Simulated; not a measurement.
# F18Cr3Hg3, PBE +U: a self-consistent calculation at fixed positions

Program: an electronic-structure code (development build), plane waves with its own PAW datasets. The cell is a slab in vacuum. It was generated, and needn't be a real material.

## Input

Lengths are in Å, energies in eV and positions fractional. Keys for the starting density, mixing and convergence are left out.

```yaml
crystal:
  lattice:
    - [5.229666, 0.0, 0.0]
    - [-2.322735, 5.190559, 0.0]
    - [0.0, 0.0, 26.134953]
  atoms:
    - { symbol: F, position: [0.823758, 0.602812, 0.117047] }
    - { symbol: F, position: [0.136695, 0.328914, 0.27619] }
    - { symbol: F, position: [0.518792, 0.102948, 0.448318] }
    - { symbol: F, position: [0.376074, 0.725633, 0.063694] }
    - { symbol: F, position: [0.671986, 0.423755, 0.222129] }
    - { symbol: F, position: [0.021745, 0.173595, 0.384461] }
    - { symbol: F, position: [0.9733, 0.798121, 0.008467] }
    - { symbol: F, position: [0.276989, 0.507731, 0.166089] }
    - { symbol: F, position: [0.568072, 0.247294, 0.342071] }
    - { symbol: F, position: [0.466797, 0.185886, 0.03926] }
    - { symbol: F, position: [0.764991, 0.890681, 0.200242] }
    - { symbol: F, position: [0.078406, 0.667048, 0.358822] }
    - { symbol: F, position: [0.927361, 0.099122, 0.086531] }
    - { symbol: F, position: [0.239763, 0.783964, 0.253177] }
    - { symbol: F, position: [0.586264, 0.544161, 0.411305] }
    - { symbol: F, position: [0.304572, 0.003437, 0.134089] }
    - { symbol: F, position: [0.672186, 0.756497, 0.299042] }
    - { symbol: F, position: [0.984499, 0.455848, 0.465821] }
    - { symbol: Cr, position: [0.164476, 0.866211, 0.073763], spin: 3.0 }
    - { symbol: Cr, position: [0.480505, 0.604822, 0.24029], spin: 3.0 }
    - { symbol: Cr, position: [0.799079, 0.362392, 0.398807], spin: 3.0 }
    - { symbol: Hg, position: [0.851742, 0.271844, 0.152096] }
    - { symbol: Hg, position: [0.178368, 0.986973, 0.321776] }
    - { symbol: Hg, position: [0.463545, 0.724329, 0.482416] }
kpoints:
  mp_grid: { grid: [4, 4, 1], shift: [0.0, 0.0, 0.0] }
magnetization:
  spin_polarized: true
scf:
  occupations: { method: fermi_dirac, width: 0.0379 }
hamiltonian:
  pseudopotentials: { kind: paw }
  xc: pbe
  hubbard:
    sites: [{ species: Cr, l: d, u_eff: 6.38 }]
    projectors: all-electron-ortho-atomic
basis:
  ecutwfc: 420
```

## Result

- Free energy: -66103.2291 eV per cell, -2754.3012 eV per atom (its zero depends on the PAW datasets)
- Energy extrapolated to zero smearing: -66103.1851 eV per cell
- Valence electrons: 228
- k-points at the start of the run: 10
- Spin: collinear

Electrons near each atom are the smooth valence density's integral over a sphere (radii in Å: F 0.96, Cr 1.40, Hg 1.40). The spheres may overlap, only waves up to 11 Å⁻¹ are summed, and the values aren't ionic charges. The spin moments are the program's own, from other spheres that don't overlap.

| Atom | Electrons | Spin moment, μB |
|---|---|---|
| F 1 | 6.62 | -0.17 |
| F 2 | 6.61 | -0.16 |
| F 3 | 6.64 | -0.01 |
| F 4 | 6.74 | -0.06 |
| F 5 | 6.72 | -0.09 |
| F 6 | 6.70 | -0.05 |
| F 7 | 6.56 | -0.25 |
| F 8 | 6.65 | -0.12 |
| F 9 | 6.77 | -0.01 |
| F 10 | 6.50 | -0.37 |
| F 11 | 6.63 | -0.12 |
| F 12 | 6.75 | -0.07 |
| F 13 | 6.63 | -0.19 |
| F 14 | 6.66 | -0.14 |
| F 15 | 6.70 | 0.00 |
| F 16 | 6.68 | -0.09 |
| F 17 | 6.69 | -0.08 |
| F 18 | 6.66 | -0.01 |
| Cr 19 | 14.59 | 1.66 |
| Cr 20 | 14.00 | 2.20 |
| Cr 21 | 13.98 | 2.35 |
| Hg 22 | 18.38 | -0.18 |
| Hg 23 | 18.60 | -0.16 |
| Hg 24 | 18.23 | 0.01 |

Long-wave Fourier components of the smooth valence density, as its integral over the cell times exp(-iG·r), in electrons:

| h k l | d, Å | Re | Im |
|---|---|---|---|
| 0 0 1 | 26.135 | -8.03 | -146 |
| 0 0 2 | 13.068 | -3.17 | 0.39 |
| 0 0 3 | 8.712 | -7.30 | -47.2 |
| 0 0 4 | 6.534 | -7.36 | -2.80 |
| 0 0 5 | 5.227 | -15.5 | -16.7 |
| 0 1 0 | 5.191 | -3.52 | 12.7 |
| 0 1 1 | 5.091 | 18.7 | 7.23 |
| 0 1 -1 | 5.091 | 19.0 | -1.49 |
| 0 1 2 | 4.824 | 12.6 | 3.86 |
| 0 1 -2 | 4.824 | 0.39 | 15.2 |
| 1 0 0 | 4.774 | -0.34 | -4.08 |
| 1 0 1 | 4.696 | 18.3 | -10.3 |
| 1 0 -1 | 4.696 | 21.4 | -1.10 |
| 1 -1 0 | 4.563 | -17.8 | -7.45 |

This state isn't known to be the ground state.
